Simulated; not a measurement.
# TaBr2, a composed functional: a self-consistent calculation at fixed positions

Program: an electronic-structure code (development build), plane waves with its own PAW datasets. The cell is a known structure type with other elements put in, then strained and with its atoms displaced. It was generated, and needn't be a real material.

## Input

Lengths are in Å, energies in eV and positions fractional. Keys for the starting density, mixing and convergence are left out.

```yaml
crystal:
  lattice:
    - [3.88663, -0.003201, 0.008194]
    - [-1.946087, 3.347227, -0.002991]
    - [0.013277, 0.00207, 6.281652]
  atoms:
    - { symbol: Ta, position: [0.024983, 0.056112, 0.051605] }
    - { symbol: Br, position: [0.403326, 0.713672, 0.23082] }
    - { symbol: Br, position: [0.67714, 0.390148, 0.740565] }
kpoints:
  mp_grid: { grid: [5, 5, 3], shift: [0.5, 0.0, 0.0] }
magnetization:
  spin_polarized: false
scf:
  occupations: { method: gaussian, width: 0.0163 }
  lower_state_search: "off"
hamiltonian:
  pseudopotentials: { kind: paw }
  xc: { exchange: r2scan, correlation: pbe }
basis:
  ecutwfc: 500
```

## Result

- Free energy: -15526.5946 eV per cell, -5175.5315 eV per atom (its zero depends on the PAW datasets)
- Energy extrapolated to zero smearing: -15526.5943 eV per cell
- Valence electrons: 27
- k-points at the start of the run: 38
- Spin: not polarised

Electrons near each atom are the smooth valence density's integral over a sphere (radii in Å: Ta 1.40, Br 1.40). The spheres may overlap, only waves up to 11 Å⁻¹ are summed, and the values aren't ionic charges.

| Atom | Electrons |
|---|---|
| Ta 1 | 11.15 |
| Br 2 | 6.45 |
| Br 3 | 6.09 |

Long-wave Fourier components of the smooth valence density, as its integral over the cell times exp(-iG·r), in electrons:

| h k l | d, Å | Re | Im |
|---|---|---|---|
| 0 0 1 | 6.282 | 10.6 | -3.36 |
| 1 -1 0 | 3.363 | 5.17 | 1.24 |
| 1 0 0 | 3.358 | 3.00 | 0.01 |
| 0 1 0 | 3.346 | 3.49 | -1.43 |
| 0 0 2 | 3.141 | -0.62 | -5.42 |
| 1 -1 1 | 2.969 | 11.6 | -0.03 |
| 1 0 1 | 2.967 | 1.48 | -2.34 |
| 1 -1 -1 | 2.961 | 0.23 | 3.35 |
| 1 0 -1 | 2.957 | 10.1 | -0.19 |
| 0 1 1 | 2.954 | 9.37 | -5.15 |
| 0 1 -1 | 2.952 | 2.08 | 1.80 |
| 1 -1 2 | 2.299 | 5.17 | -1.79 |
| 1 0 2 | 2.299 | 4.92 | -3.47 |
| 1 -1 -2 | 2.292 | 3.58 | 3.34 |

This state isn't known to be the ground state.
